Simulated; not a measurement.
# PtCl4K2, a composed functional: a self-consistent calculation at fixed positions

Program: an electronic-structure code (development build), plane waves with its own PAW datasets. The cell is a crystal's, with a point defect. It was generated, and needn't be a real material.

## Input

Lengths are in Å, energies in eV and positions fractional. Keys for the starting density, mixing and convergence are left out.

```yaml
crystal:
  lattice:
    - [7.045227, 0.032005, 0.014358]
    - [0.032005, 7.019158, -0.017562]
    - [0.008477, -0.010369, 4.189997]
  atoms:
    - { symbol: Pt, position: [0.257028, 0.215962, 0.987148] }
    - { symbol: Cl, position: [0.755474, 0.20963, 0.991413] }
    - { symbol: Cl, position: [0.743747, 0.778873, 0.98254] }
    - { symbol: Cl, position: [0.218161, 0.782513, 0.041154] }
    - { symbol: Cl, position: [0.983796, 0.012158, 0.997557] }
    - { symbol: K, position: [0.953762, 0.471863, 0.469343] }
    - { symbol: K, position: [0.478024, 0.960832, 0.518231] }
kpoints:
  mp_grid: { grid: [3, 3, 4], shift: [0.5, 0.0, 0.0] }
magnetization:
  spin_polarized: false
scf:
  occupations: { method: fermi_dirac }
  lower_state_search: "off"
hamiltonian:
  pseudopotentials: { kind: paw }
  xc: { exchange: r2scan, correlation: pbesol }
basis:
  ecutwfc: 500
```

## Result

- Free energy: -19991.2305 eV per cell, -2855.8901 eV per atom (its zero depends on the PAW datasets)
- Energy extrapolated to zero smearing: -19991.2166 eV per cell
- Valence electrons: 64
- k-points at the start of the run: 19
- Spin: not polarised

Electrons near each atom are the smooth valence density's integral over a sphere (radii in Å: Pt 1.40, Cl 1.28, K 1.40). The spheres may overlap, only waves up to 11 Å⁻¹ are summed, and the values aren't ionic charges.

| Atom | Electrons |
|---|---|
| Pt 1 | 16.83 |
| Cl 2 | 6.29 |
| Cl 3 | 6.29 |
| Cl 4 | 6.22 |
| Cl 5 | 6.32 |
| K 6 | 7.82 |
| K 7 | 7.87 |

Long-wave Fourier components of the smooth valence density, as its integral over the cell times exp(-iG·r), in electrons:

| h k l | d, Å | Re | Im |
|---|---|---|---|
| 1 0 0 | 7.045 | 6.28 | -8.30 |
| 0 1 0 | 7.019 | 13.4 | -9.58 |
| 1 1 0 | 4.995 | -17.0 | -6.35 |
| 1 -1 0 | 4.950 | 0.96 | -2.23 |
| 0 0 1 | 4.190 | 20.5 | 0.24 |
| 1 0 1 | 3.608 | 4.29 | -10.3 |
| 0 1 -1 | 3.606 | 8.02 | -10.6 |
| 1 0 -1 | 3.595 | 5.05 | -6.43 |
| 0 1 1 | 3.590 | 10.9 | -6.70 |
| 2 0 0 | 3.522 | -10.8 | 4.76 |
| 0 2 0 | 3.509 | -8.55 | -0.04 |
| 1 1 -1 | 3.211 | 5.48 | 5.40 |
| 1 1 1 | 3.209 | 5.14 | 1.95 |
| 1 -1 1 | 3.208 | 21.3 | 0.74 |

This state isn't known to be the ground state.
